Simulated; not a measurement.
# H2Al2Dy, PBE: a self-consistent calculation at fixed positions

Program: an electronic-structure code (development build), plane waves with its own PAW datasets. The cell is a known structure type with other elements put in, then strained and with its atoms displaced. It was generated, and needn't be a real material.

## Input

Lengths are in Å, energies in eV and positions fractional. Keys for the starting density, mixing and convergence are left out.

```yaml
crystal:
  lattice:
    - [2.173483, 3.785929, 0.042518]
    - [-2.151625, 3.77331, -0.001933]
    - [0.046377, 0.024447, 4.630913]
  atoms:
    - { symbol: H, position: [0.304136, 0.359752, 0.07142] }
    - { symbol: H, position: [0.674905, 0.652834, 0.89524] }
    - { symbol: Al, position: [0.31859, 0.34053, 0.46978] }
    - { symbol: Al, position: [0.659463, 0.659914, 0.529527] }
    - { symbol: Dy, position: [0.979664, 0.014722, 0.982784] }
kpoints:
  mp_grid: { grid: [5, 5, 4], shift: [0.5, 0.5, 0.5] }
magnetization:
  spin_polarized: false
scf:
  occupations: { method: fermi_dirac }
  lower_state_search: "off"
hamiltonian:
  pseudopotentials: { kind: paw }
  xc: pbe
basis:
  ecutwfc: 420
```

## Result

- Free energy: -11710.0637 eV per cell, -2342.0127 eV per atom (its zero depends on the PAW datasets)
- Energy extrapolated to zero smearing: -11709.6786 eV per cell
- Valence electrons: 28
- k-points at the start of the run: 50
- Spin: not polarised

Electrons near each atom are the smooth valence density's integral over a sphere (radii in Å: H 0.66, Al 1.40, Dy 1.40). The spheres may overlap, only waves up to 11 Å⁻¹ are summed, and the values aren't ionic charges.

| Atom | Electrons |
|---|---|
| H 1 | 0.63 |
| H 2 | 0.67 |
| Al 3 | 2.24 |
| Al 4 | 2.34 |
| Dy 5 | 17.82 |

Long-wave Fourier components of the smooth valence density, as its integral over the cell times exp(-iG·r), in electrons:

| h k l | d, Å | Re | Im |
|---|---|---|---|
| 0 0 1 | 4.630 | 14.2 | 1.89 |
| 1 1 0 | 3.779 | 12.7 | 0.41 |
| 1 0 0 | 3.763 | 12.8 | 1.76 |
| 0 1 0 | 3.744 | 12.3 | -1.30 |
| 1 0 1 | 2.953 | 11.3 | 2.76 |
| 1 1 1 | 2.943 | 13.1 | 1.84 |
| 0 1 -1 | 2.929 | 12.7 | -2.47 |
| 1 1 -1 | 2.913 | 11.4 | -0.79 |
| 0 1 1 | 2.894 | 11.4 | 0.10 |
| 1 0 -1 | 2.888 | 13.1 | 0.27 |
| 0 0 2 | 2.315 | 10.7 | 2.30 |
| 2 1 0 | 2.182 | 10.4 | 1.63 |
| 1 2 0 | 2.172 | 10.4 | -0.57 |
| 1 -1 0 | 2.162 | 10.1 | 2.17 |

This state isn't known to be the ground state.
